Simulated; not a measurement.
# I4PCu, a composed functional: a self-consistent calculation at fixed positions

Program: an electronic-structure code (development build), plane waves with its own PAW datasets. The cell is a known structure type with other elements put in, at an estimated volume. It was generated, and needn't be a real material.

## Input

Lengths are in Å, energies in eV and positions fractional. Keys for the starting density, mixing and convergence are left out.

```yaml
crystal:
  lattice:
    - [0.0, 6.056006, 0.0]
    - [6.056006, 0.0, 0.0]
    - [3.028003, 3.028003, -5.685975]
  atoms:
    - { symbol: I, position: [0.63705, 0.62495, 0.24778] }
    - { symbol: I, position: [0.37505, 0.88483, 0.75222] }
    - { symbol: I, position: [0.11517, 0.12727, 0.24778] }
    - { symbol: I, position: [0.87273, 0.36295, 0.75222] }
    - { symbol: P, position: [0.75, 0.25, 0.5] }
    - { symbol: Cu, position: [0.5, 0.5, 0.0] }
kpoints:
  mp_grid: { grid: [4, 4, 3], shift: [0.0, 0.0, 0.0] }
magnetization:
  spin_polarized: false
scf:
  occupations: { method: cold, width: 0.0717 }
  lower_state_search: "off"
hamiltonian:
  pseudopotentials: { kind: paw }
  xc: { exchange: { pbe: 0.88, rpbe: 0.12 }, correlation: pbesol }
basis:
  ecutwfc: 420
```

## Result

- Free energy: -37486.0926 eV per cell, -6247.6821 eV per atom (its zero depends on the PAW datasets)
- Energy extrapolated to zero smearing: -37486.0926 eV per cell
- Valence electrons: 92
- k-points at the start of the run: 26
- Spin: not polarised

Electrons near each atom are the smooth valence density's integral over a sphere (radii in Å: I 1.40, P 1.39, Cu 1.40). The spheres may overlap, only waves up to 11 Å⁻¹ are summed, and the values aren't ionic charges.

| Atom | Electrons |
|---|---|
| I 1 | 15.13 |
| I 2 | 15.13 |
| I 3 | 15.13 |
| I 4 | 15.13 |
| P 5 | 4.39 |
| Cu 6 | 18.48 |

Long-wave Fourier components of the smooth valence density, as its integral over the cell times exp(-iG·r), in electrons:

| h k l | d, Å | Re | Im |
|---|---|---|---|
| 0 0 1 | 5.686 | 14.6 | 0.00 |
| 0 1 0 | 5.345 | -16.0 | -4.94 |
| 0 1 1 | 5.345 | -16.0 | 4.94 |
| 1 0 0 | 5.345 | -16.0 | 4.94 |
| 1 0 1 | 5.345 | -16.0 | -4.94 |
| 1 1 1 | 4.282 | 13.6 | 0.00 |
| 1 -1 0 | 4.282 | 13.6 | 0.00 |
| 1 1 0 | 3.421 | 17.5 | -44.7 |
| 1 1 2 | 3.421 | 17.5 | 44.7 |
| 1 -1 1 | 3.421 | 17.5 | -44.7 |
| 1 -1 -1 | 3.421 | 17.5 | 44.7 |
| 0 1 2 | 3.213 | -15.9 | -0.61 |
| 0 1 -1 | 3.213 | -15.9 | 0.61 |
| 1 0 2 | 3.213 | -15.9 | 0.61 |

This state isn't known to be the ground state.
